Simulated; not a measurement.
# Ru4Ge4Lu4, PBE with spin-orbit coupling: a self-consistent calculation at fixed positions

Program: an electronic-structure code (development build), plane waves with its own PAW datasets. The cell matches entry 1521568 of the Crystallography Open Database, at 1.007 times its volume per atom.

## Input

Lengths are in Å, energies in eV and positions fractional. Keys for the starting density, mixing and convergence are left out.

```yaml
crystal:
  lattice:
    - [6.887459, 0.0, 0.0]
    - [0.0, 4.269202, 0.0]
    - [0.0, 0.0, 7.322499]
  atoms:
    - { symbol: Ru, position: [0.158, 0.25, 0.562] }
    - { symbol: Ru, position: [0.342, 0.75, 0.062] }
    - { symbol: Ru, position: [0.658, 0.25, 0.938] }
    - { symbol: Ru, position: [0.842, 0.75, 0.438] }
    - { symbol: Ge, position: [0.794, 0.25, 0.612] }
    - { symbol: Ge, position: [0.706, 0.75, 0.112] }
    - { symbol: Ge, position: [0.294, 0.25, 0.888] }
    - { symbol: Ge, position: [0.206, 0.75, 0.388] }
    - { symbol: Lu, position: [0.495, 0.25, 0.309] }
    - { symbol: Lu, position: [0.005, 0.75, 0.809] }
    - { symbol: Lu, position: [0.995, 0.25, 0.191] }
    - { symbol: Lu, position: [0.505, 0.75, 0.691] }
kpoints:
  mp_grid: { grid: [3, 4, 3], shift: [0.5, 0.0, 0.0] }
magnetization:
  noncollinear: true
  spin_orbit: true
scf:
  occupations: { method: cold, width: 0.0122 }
hamiltonian:
  pseudopotentials: { kind: paw_fr }
  xc: pbe
basis:
  ecutwfc: 420
```

## Result

- Free energy: -99707.9447 eV per cell, -8308.9954 eV per atom (its zero depends on the PAW datasets)
- Energy extrapolated to zero smearing: -99707.9446 eV per cell
- Valence electrons: 220
- k-points at the start of the run: 12
- Spin: spinor wavefunctions, with every site's spin moment under 0.01 μB

Electrons near each atom are the smooth valence density's integral over a sphere (radii in Å: Ru 1.40, Ge 1.40, Lu 1.40). The spheres may overlap, only waves up to 11 Å⁻¹ are summed, and the values aren't ionic charges.

| Atom | Electrons |
|---|---|
| Ru 1 | 15.32 |
| Ru 2 | 15.32 |
| Ru 3 | 15.32 |
| Ru 4 | 15.32 |
| Ge 5 | 13.33 |
| Ge 6 | 13.33 |
| Ge 7 | 13.33 |
| Ge 8 | 13.33 |
| Lu 9 | 22.94 |
| Lu 10 | 22.94 |
| Lu 11 | 22.94 |
| Lu 12 | 22.94 |

Long-wave Fourier components of the smooth valence density, as its integral over the cell times exp(-iG·r), in electrons:

| h k l | d, Å | Re | Im |
|---|---|---|---|
| 1 0 1 | 5.017 | -5.87 | 0.00 |
| 1 0 -1 | 5.017 | -5.87 | 0.00 |
| 0 1 1 | 3.688 | -26.1 | 0.00 |
| 0 1 -1 | 3.688 | 26.1 | 0.00 |
| 0 0 2 | 3.661 | -17.0 | 0.00 |
| 2 0 0 | 3.444 | 20.7 | 0.00 |
| 1 1 1 | 3.251 | 3.41 | 0.00 |
| 1 1 -1 | 3.251 | 3.41 | 0.00 |
| 1 -1 1 | 3.251 | -3.41 | 0.00 |
| 1 -1 -1 | 3.251 | -3.41 | 0.00 |
| 1 0 2 | 3.233 | 15.5 | 0.00 |
| 1 0 -2 | 3.233 | -15.5 | 0.00 |
| 2 0 1 | 3.116 | 4.58 | 0.00 |
| 2 0 -1 | 3.116 | -4.58 | 0.00 |

This state isn't known to be the ground state.
